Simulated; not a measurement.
# Rh4Si4Dy2, r2SCAN: a self-consistent calculation at fixed positions

Program: an electronic-structure code (development build), plane waves with its own PAW datasets. The cell is a crystal's, with a point defect. It was generated, and needn't be a real material.

## Input

Lengths are in Å, energies in eV and positions fractional. Keys for the starting density, mixing and convergence are left out.

```yaml
crystal:
  lattice:
    - [-0.237571, 7.832172, -0.014975]
    - [3.984129, -0.118786, 0.032151]
    - [1.892975, 1.907895, -4.967414]
  atoms:
    - { symbol: Rh, position: [0.374556, 0.251653, 0.499683] }
    - { symbol: Rh, position: [0.878385, 0.244898, 0.504849] }
    - { symbol: Si, position: [0.122077, 0.753664, 0.511531] }
    - { symbol: Rh, position: [0.624811, 0.740745, 0.505948] }
    - { symbol: Rh, position: [0.187989, 0.375909, 0.252861] }
    - { symbol: Si, position: [0.687043, 0.368699, 0.262045] }
    - { symbol: Si, position: [0.309798, 0.627077, 0.754596] }
    - { symbol: Si, position: [0.818707, 0.637705, 0.740641] }
    - { symbol: Dy, position: [0.999754, 0.99059, 0.017241] }
    - { symbol: Dy, position: [0.503934, 0.993039, 0.006192] }
kpoints:
  mp_grid: { grid: [3, 5, 4], shift: [0.5, 0.0, 0.5] }
magnetization:
  spin_polarized: false
scf:
  occupations: { method: fermi_dirac }
  lower_state_search: standard
hamiltonian:
  pseudopotentials: { kind: paw }
  xc: r2scan
basis:
  ecutwfc: 500
```

## Result

- Free energy: -49451.6712 eV per cell, -4945.1671 eV per atom (its zero depends on the PAW datasets)
- Energy extrapolated to zero smearing: -49451.3419 eV per cell
- Valence electrons: 124
- k-points at the start of the run: 30
- Spin: not polarised

Electrons near each atom are the smooth valence density's integral over a sphere (radii in Å: Rh 1.40, Si 1.40, Dy 1.40). The spheres may overlap, only waves up to 11 Å⁻¹ are summed, and the values aren't ionic charges.

| Atom | Electrons |
|---|---|
| Rh 1 | 16.86 |
| Rh 2 | 16.92 |
| Si 3 | 4.00 |
| Rh 4 | 16.83 |
| Rh 5 | 16.98 |
| Si 6 | 4.11 |
| Si 7 | 4.05 |
| Si 8 | 4.15 |
| Dy 9 | 17.91 |
| Dy 10 | 17.88 |

Long-wave Fourier components of the smooth valence density, as its integral over the cell times exp(-iG·r), in electrons:

| h k l | d, Å | Re | Im |
|---|---|---|---|
| 1 0 0 | 7.273 | -3.62 | -2.53 |
| 1 0 1 | 5.069 | -3.48 | -13.2 |
| 0 0 1 | 4.979 | -13.0 | -13.0 |
| 0 1 0 | 3.715 | 15.9 | -16.7 |
| 0 1 1 | 3.674 | 16.6 | 17.9 |
| 2 0 1 | 3.644 | 16.0 | -5.58 |
| 2 0 0 | 3.636 | 16.7 | 2.55 |
| 1 -1 0 | 3.586 | 12.6 | 17.5 |
| 1 0 -1 | 3.545 | 17.3 | -2.15 |
| 1 1 1 | 3.405 | 11.3 | 16.7 |
| 1 -1 -1 | 3.167 | -16.9 | -2.21 |
| 1 1 0 | 3.086 | -15.4 | -2.59 |
| 2 -1 0 | 2.877 | 5.60 | -0.68 |
| 2 1 1 | 2.709 | 5.15 | -1.22 |

This state isn't known to be the ground state.
